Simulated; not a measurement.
# B8Ir6Sc2, r2SCAN: a self-consistent calculation at fixed positions

Program: an electronic-structure code (development build), plane waves with its own PAW datasets. The cell is disordered. It was generated, and needn't be a real material.

## Input

Lengths are in Å, energies in eV and positions fractional. Keys for the starting density, mixing and convergence are left out.

```yaml
crystal:
  lattice:
    - [5.662861, 0.888112, 0.252381]
    - [0.596847, 5.498316, 0.384967]
    - [-0.843671, 0.245114, 6.398618]
  atoms:
    - { symbol: B, position: [0.572089, 0.383539, 0.978369] }
    - { symbol: B, position: [0.763514, 0.534277, 0.428618] }
    - { symbol: B, position: [0.45078, 0.272747, 0.532129] }
    - { symbol: B, position: [0.864497, 0.31089, 0.689399] }
    - { symbol: B, position: [0.86129, 0.691388, 0.650884] }
    - { symbol: B, position: [0.159324, 0.442021, 0.649075] }
    - { symbol: Ir, position: [0.47342, 0.877976, 0.303027] }
    - { symbol: Ir, position: [0.508304, 0.609555, 0.661982] }
    - { symbol: Ir, position: [0.286202, 0.180538, 0.968847] }
    - { symbol: Ir, position: [0.198387, 0.045957, 0.606644] }
    - { symbol: Ir, position: [0.671436, 0.818433, 0.960955] }
    - { symbol: Ir, position: [0.717132, 0.199896, 0.299231] }
    - { symbol: Sc, position: [0.161445, 0.699474, 0.924473] }
    - { symbol: Sc, position: [0.056162, 0.742186, 0.345302] }
    - { symbol: B, position: [0.901285, 0.207933, 0.011843] }
    - { symbol: B, position: [0.737912, 0.038164, 0.651409] }
kpoints:
  mp_grid: { grid: [3, 4, 3], shift: [0.0, 0.5, 0.0] }
magnetization:
  spin_polarized: false
scf:
  occupations: { method: fermi_dirac, width: 0.1313 }
  lower_state_search: "off"
hamiltonian:
  pseudopotentials: { kind: paw }
  xc: r2scan
basis:
  ecutwfc: 500
```

## Result

- Free energy: -77221.1582 eV per cell, -4826.3224 eV per atom (its zero depends on the PAW datasets)
- Energy extrapolated to zero smearing: -77220.9345 eV per cell
- Valence electrons: 148
- k-points at the start of the run: 18
- Spin: not polarised

Electrons near each atom are the smooth valence density's integral over a sphere (radii in Å: B 1.15, Ir 1.40, Sc 1.40). The spheres may overlap, only waves up to 11 Å⁻¹ are summed, and the values aren't ionic charges.

| Atom | Electrons |
|---|---|
| B 1 | 2.86 |
| B 2 | 3.10 |
| B 3 | 2.95 |
| B 4 | 2.96 |
| B 5 | 3.18 |
| B 6 | 3.06 |
| Ir 7 | 16.28 |
| Ir 8 | 16.60 |
| Ir 9 | 16.26 |
| Ir 10 | 16.34 |
| Ir 11 | 16.10 |
| Ir 12 | 16.28 |
| Sc 13 | 9.87 |
| Sc 14 | 9.83 |
| B 15 | 2.72 |
| B 16 | 2.89 |

Long-wave Fourier components of the smooth valence density, as its integral over the cell times exp(-iG·r), in electrons:

| h k l | d, Å | Re | Im |
|---|---|---|---|
| 0 0 1 | 6.393 | -1.80 | 4.63 |
| 1 0 0 | 5.504 | -21.7 | -5.40 |
| 0 1 0 | 5.312 | 20.6 | 11.9 |
| 1 1 0 | 4.479 | -4.28 | -14.1 |
| 1 0 -1 | 4.413 | -17.0 | -2.62 |
| 0 1 1 | 4.345 | -2.05 | -12.6 |
| 1 0 1 | 3.965 | 14.1 | 1.42 |
| 0 1 -1 | 3.868 | 4.92 | 11.9 |
| 1 1 1 | 3.688 | -8.65 | 8.95 |
| 1 1 -1 | 3.649 | -32.1 | 11.8 |
| 1 -1 0 | 3.389 | 0.60 | -1.93 |
| 0 0 2 | 3.197 | 3.87 | 9.21 |
| 1 -1 -1 | 3.187 | 6.84 | -23.5 |
| 1 0 -2 | 2.904 | 12.3 | -13.4 |

This state isn't known to be the ground state.
